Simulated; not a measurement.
# Ni2S2Tl, RPBE: a self-consistent calculation at fixed positions

Program: an electronic-structure code (development build), plane waves with its own PAW datasets. The cell matches entry 1538745 of the Crystallography Open Database, at 1.049 times its volume per atom.

## Input

Lengths are in Å, energies in eV and positions fractional. Keys for the starting density, mixing and convergence are left out.

```yaml
crystal:
  lattice:
    - [0.0, 3.853208, 0.0]
    - [3.853208, 0.0, 0.0]
    - [1.926604, 1.926604, -6.488062]
  atoms:
    - { symbol: Ni, position: [0.75, 0.25, 0.5] }
    - { symbol: Ni, position: [0.25, 0.75, 0.5] }
    - { symbol: S, position: [0.36, 0.36, 0.28] }
    - { symbol: S, position: [0.64, 0.64, 0.72] }
    - { symbol: Tl, position: [0.0, 0.0, 0.0] }
kpoints:
  mp_grid: { grid: [5, 5, 3], shift: [0.0, 0.0, 0.0] }
magnetization:
  spin_polarized: false
scf:
  occupations: { method: fermi_dirac }
  lower_state_search: "off"
hamiltonian:
  pseudopotentials: { kind: paw }
  xc: rpbe
basis:
  ecutwfc: 420
```

## Result

- Free energy: -24960.8779 eV per cell, -4992.1756 eV per atom (its zero depends on the PAW datasets)
- Energy extrapolated to zero smearing: -24960.7646 eV per cell
- Valence electrons: 61
- k-points at the start of the run: 24
- Spin: not polarised

Electrons near each atom are the smooth valence density's integral over a sphere (radii in Å: Ni 1.38, S 1.32, Tl 1.40). The spheres may overlap, only waves up to 11 Å⁻¹ are summed, and the values aren't ionic charges.

| Atom | Electrons |
|---|---|
| Ni 1 | 17.56 |
| Ni 2 | 17.56 |
| S 3 | 5.32 |
| S 4 | 5.32 |
| Tl 5 | 11.17 |

Long-wave Fourier components of the smooth valence density, as its integral over the cell times exp(-iG·r), in electrons:

| h k l | d, Å | Re | Im |
|---|---|---|---|
| 0 0 1 | 6.488 | -24.4 | 0.00 |
| 0 1 0 | 3.694 | 3.90 | 0.00 |
| 0 1 1 | 3.694 | 3.90 | 0.00 |
| 1 0 0 | 3.694 | 3.90 | 0.00 |
| 1 0 1 | 3.694 | 3.90 | 0.00 |
| 0 0 2 | 3.244 | 30.1 | 0.00 |
| 0 1 2 | 2.877 | 10.8 | 0.00 |
| 0 1 -1 | 2.877 | 10.8 | 0.00 |
| 1 0 2 | 2.877 | 10.8 | 0.00 |
| 1 0 -1 | 2.877 | 10.8 | 0.00 |
| 1 1 1 | 2.725 | -15.3 | 0.00 |
| 1 -1 0 | 2.725 | -15.3 | 0.00 |
| 1 1 0 | 2.512 | 29.6 | 0.00 |
| 1 1 2 | 2.512 | 29.6 | 0.00 |

This state isn't known to be the ground state.
